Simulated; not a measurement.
# Zn4C2, PBE: a self-consistent calculation at fixed positions

Program: an electronic-structure code (development build), plane waves with its own PAW datasets. The cell is a known structure type with other elements put in, at an estimated volume. It was generated, and needn't be a real material.

## Input

Lengths are in Å, energies in eV and positions fractional. Keys for the starting density, mixing and convergence are left out.

```yaml
crystal:
  lattice:
    - [3.06603, 0.0, 0.0]
    - [0.0, 4.706101, 0.0]
    - [0.0, 0.0, 4.625875]
  atoms:
    - { symbol: Zn, position: [0.0, 0.347, 0.258] }
    - { symbol: Zn, position: [0.5, 0.153, 0.758] }
    - { symbol: Zn, position: [0.0, 0.653, 0.742] }
    - { symbol: Zn, position: [0.5, 0.847, 0.242] }
    - { symbol: C, position: [0.0, 0.0, 0.0] }
    - { symbol: C, position: [0.5, 0.5, 0.5] }
kpoints:
  mp_grid: { grid: [6, 4, 4], shift: [0.0, 0.0, 0.0] }
magnetization:
  spin_polarized: false
scf:
  occupations: { method: fermi_dirac, width: 0.1178 }
  lower_state_search: "off"
hamiltonian:
  pseudopotentials: { kind: paw }
  xc: pbe
basis:
  ecutwfc: 420
```

## Result

- Free energy: -13773.3268 eV per cell, -2295.5545 eV per atom (its zero depends on the PAW datasets)
- Energy extrapolated to zero smearing: -13773.3100 eV per cell
- Valence electrons: 56
- k-points at the start of the run: 36
- Spin: not polarised

Electrons near each atom are the smooth valence density's integral over a sphere (radii in Å: Zn 1.40, C 1.06). The spheres may overlap, only waves up to 11 Å⁻¹ are summed, and the values aren't ionic charges.

| Atom | Electrons |
|---|---|
| Zn 1 | 11.83 |
| Zn 2 | 11.83 |
| Zn 3 | 11.83 |
| Zn 4 | 11.83 |
| C 5 | 3.92 |
| C 6 | 3.92 |

Long-wave Fourier components of the smooth valence density, as its integral over the cell times exp(-iG·r), in electrons:

| h k l | d, Å | Re | Im |
|---|---|---|---|
| 0 1 1 | 3.299 | 6.42 | 0.00 |
| 0 1 -1 | 3.299 | 6.42 | 0.00 |
| 1 1 0 | 2.569 | -13.6 | 0.00 |
| 1 -1 0 | 2.569 | -13.6 | 0.00 |
| 1 0 1 | 2.556 | 2.43 | 0.00 |
| 1 0 -1 | 2.556 | 2.43 | 0.00 |
| 0 2 0 | 2.353 | -6.54 | 0.00 |
| 0 0 2 | 2.313 | -25.1 | 0.00 |
| 1 1 1 | 2.246 | -22.9 | 0.00 |
| 1 1 -1 | 2.246 | 22.9 | 0.00 |
| 1 -1 1 | 2.246 | 22.9 | 0.00 |
| 1 -1 -1 | 2.246 | -22.9 | 0.00 |
| 0 2 1 | 2.097 | 24.9 | 0.00 |
| 0 2 -1 | 2.097 | -24.9 | 0.00 |

This state isn't known to be the ground state.
